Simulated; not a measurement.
# As8Pr4Ag4, PBE: a self-consistent calculation at fixed positions

Program: an electronic-structure code (development build), plane waves with its own PAW datasets. The cell matches entry 7209313 of the Crystallography Open Database, at 1.013 times its volume per atom.

## Input

Lengths are in Å, energies in eV and positions fractional. Keys for the starting density, mixing and convergence are left out.

```yaml
crystal:
  lattice:
    - [21.162857, 0.0, 0.0]
    - [0.0, 4.033727, 0.0]
    - [0.0, 0.0, 4.095489]
  atoms:
    - { symbol: As, position: [0.00161, 0.25, 0.2016] }
    - { symbol: As, position: [0.49839, 0.75, 0.7016] }
    - { symbol: As, position: [0.50161, 0.25, 0.2984] }
    - { symbol: As, position: [0.99839, 0.75, 0.7984] }
    - { symbol: Pr, position: [0.11571, 0.25, 0.7253] }
    - { symbol: Pr, position: [0.38429, 0.75, 0.2253] }
    - { symbol: Pr, position: [0.61571, 0.25, 0.7747] }
    - { symbol: Pr, position: [0.88429, 0.75, 0.2747] }
    - { symbol: Ag, position: [0.25021, 0.25, 0.2244] }
    - { symbol: Ag, position: [0.24979, 0.75, 0.7244] }
    - { symbol: Ag, position: [0.75021, 0.25, 0.2756] }
    - { symbol: Ag, position: [0.74979, 0.75, 0.7756] }
    - { symbol: As, position: [0.33884, 0.25, 0.7247] }
    - { symbol: As, position: [0.16116, 0.75, 0.2247] }
    - { symbol: As, position: [0.83884, 0.25, 0.7753] }
    - { symbol: As, position: [0.66116, 0.75, 0.2753] }
kpoints:
  mp_grid: { grid: [1, 5, 5], shift: [0.5, 0.5, 0.5] }
magnetization:
  spin_polarized: false
scf:
  occupations: { method: fermi_dirac }
  lower_state_search: "off"
hamiltonian:
  pseudopotentials: { kind: paw }
  xc: pbe
basis:
  ecutwfc: 420
```

## Result

- Free energy: -96960.0672 eV per cell, -6060.0042 eV per atom (its zero depends on the PAW datasets)
- Energy extrapolated to zero smearing: -96959.1646 eV per cell
- Valence electrons: 248
- k-points at the start of the run: 9
- Spin: not polarised

Electrons near each atom are the smooth valence density's integral over a sphere (radii in Å: As 1.40, Pr 1.40, Ag 1.40). The spheres may overlap, only waves up to 11 Å⁻¹ are summed, and the values aren't ionic charges.

| Atom | Electrons |
|---|---|
| As 1 | 13.98 |
| As 2 | 13.98 |
| As 3 | 13.98 |
| As 4 | 13.98 |
| Pr 5 | 10.41 |
| Pr 6 | 10.41 |
| Pr 7 | 10.41 |
| Pr 8 | 10.41 |
| Ag 9 | 18.14 |
| Ag 10 | 18.14 |
| Ag 11 | 18.14 |
| Ag 12 | 18.14 |
| As 13 | 14.13 |
| As 14 | 14.13 |
| As 15 | 14.13 |
| As 16 | 14.13 |

Long-wave Fourier components of the smooth valence density, as its integral over the cell times exp(-iG·r), in electrons:

| h k l | d, Å | Re | Im |
|---|---|---|---|
| 2 0 0 | 10.581 | -35.2 | 0.00 |
| 4 0 0 | 5.291 | 48.4 | 0.00 |
| 1 0 1 | 4.021 | 14.5 | 0.00 |
| 1 0 -1 | 4.021 | 14.5 | 0.00 |
| 2 0 1 | 3.819 | -12.6 | 0.00 |
| 2 0 -1 | 3.819 | 12.6 | 0.00 |
| 2 1 0 | 3.769 | 11.4 | 0.00 |
| 2 -1 0 | 3.769 | -11.4 | 0.00 |
| 3 0 1 | 3.542 | 8.69 | 0.00 |
| 3 0 -1 | 3.542 | 8.69 | 0.00 |
| 6 0 0 | 3.527 | 22.0 | 0.00 |
| 4 0 1 | 3.239 | 36.7 | 0.00 |
| 4 0 -1 | 3.239 | -36.7 | 0.00 |
| 4 1 0 | 3.208 | -40.8 | 0.00 |

This state isn't known to be the ground state.
